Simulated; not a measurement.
# Ir2TbP2, a composed functional: a self-consistent calculation at fixed positions

Program: an electronic-structure code (development build), plane waves with its own PAW datasets. The cell is a known structure type with other elements put in, at an estimated volume. It was generated, and needn't be a real material.

## Input

Lengths are in Å, energies in eV and positions fractional. Keys for the starting density, mixing and convergence are left out.

```yaml
crystal:
  lattice:
    - [0.0, 3.954027, 0.0]
    - [3.954027, 0.0, 0.0]
    - [1.977014, 1.977014, -4.78299]
  atoms:
    - { symbol: Ir, position: [0.75, 0.25, 0.5] }
    - { symbol: Ir, position: [0.25, 0.75, 0.5] }
    - { symbol: Tb, position: [0.0, 0.0, 0.0] }
    - { symbol: P, position: [0.376, 0.376, 0.248] }
    - { symbol: P, position: [0.624, 0.624, 0.752] }
kpoints:
  mp_grid: { grid: [5, 5, 4], shift: [0.0, 0.0, 0.0] }
magnetization:
  spin_polarized: false
scf:
  occupations: { method: fermi_dirac }
  lower_state_search: "off"
hamiltonian:
  pseudopotentials: { kind: paw }
  xc: { exchange: rpbe, correlation: pbe }
basis:
  ecutwfc: 420
```

## Result

- Free energy: -35368.7667 eV per cell, -7073.7533 eV per atom (its zero depends on the PAW datasets)
- Energy extrapolated to zero smearing: -35368.3822 eV per cell
- Valence electrons: 63
- k-points at the start of the run: 33
- Spin: not polarised

Electrons near each atom are the smooth valence density's integral over a sphere (radii in Å: Ir 1.40, Tb 1.40, P 1.39). The spheres may overlap, only waves up to 11 Å⁻¹ are summed, and the values aren't ionic charges.

| Atom | Electrons |
|---|---|
| Ir 1 | 16.57 |
| Ir 2 | 16.57 |
| Tb 3 | 17.06 |
| P 4 | 5.54 |
| P 5 | 5.54 |

Long-wave Fourier components of the smooth valence density, as its integral over the cell times exp(-iG·r), in electrons:

| h k l | d, Å | Re | Im |
|---|---|---|---|
| 0 0 1 | 4.783 | -11.8 | 0.00 |
| 0 1 0 | 3.654 | 9.83 | 0.00 |
| 1 0 0 | 3.654 | 9.83 | 0.00 |
| 0 1 1 | 3.654 | 9.83 | 0.00 |
| 1 0 1 | 3.654 | 9.83 | 0.00 |
| 1 -1 0 | 2.796 | -4.64 | 0.00 |
| 1 1 1 | 2.796 | -4.64 | 0.00 |
| 0 1 -1 | 2.482 | 11.3 | 0.00 |
| 1 0 -1 | 2.482 | 11.3 | 0.00 |
| 0 1 2 | 2.482 | 11.3 | 0.00 |
| 1 0 2 | 2.482 | 11.3 | 0.00 |
| 1 1 0 | 2.414 | 25.1 | 0.00 |
| 1 -1 1 | 2.414 | 25.1 | 0.00 |
| 1 -1 -1 | 2.414 | 25.1 | 0.00 |

This state isn't known to be the ground state.
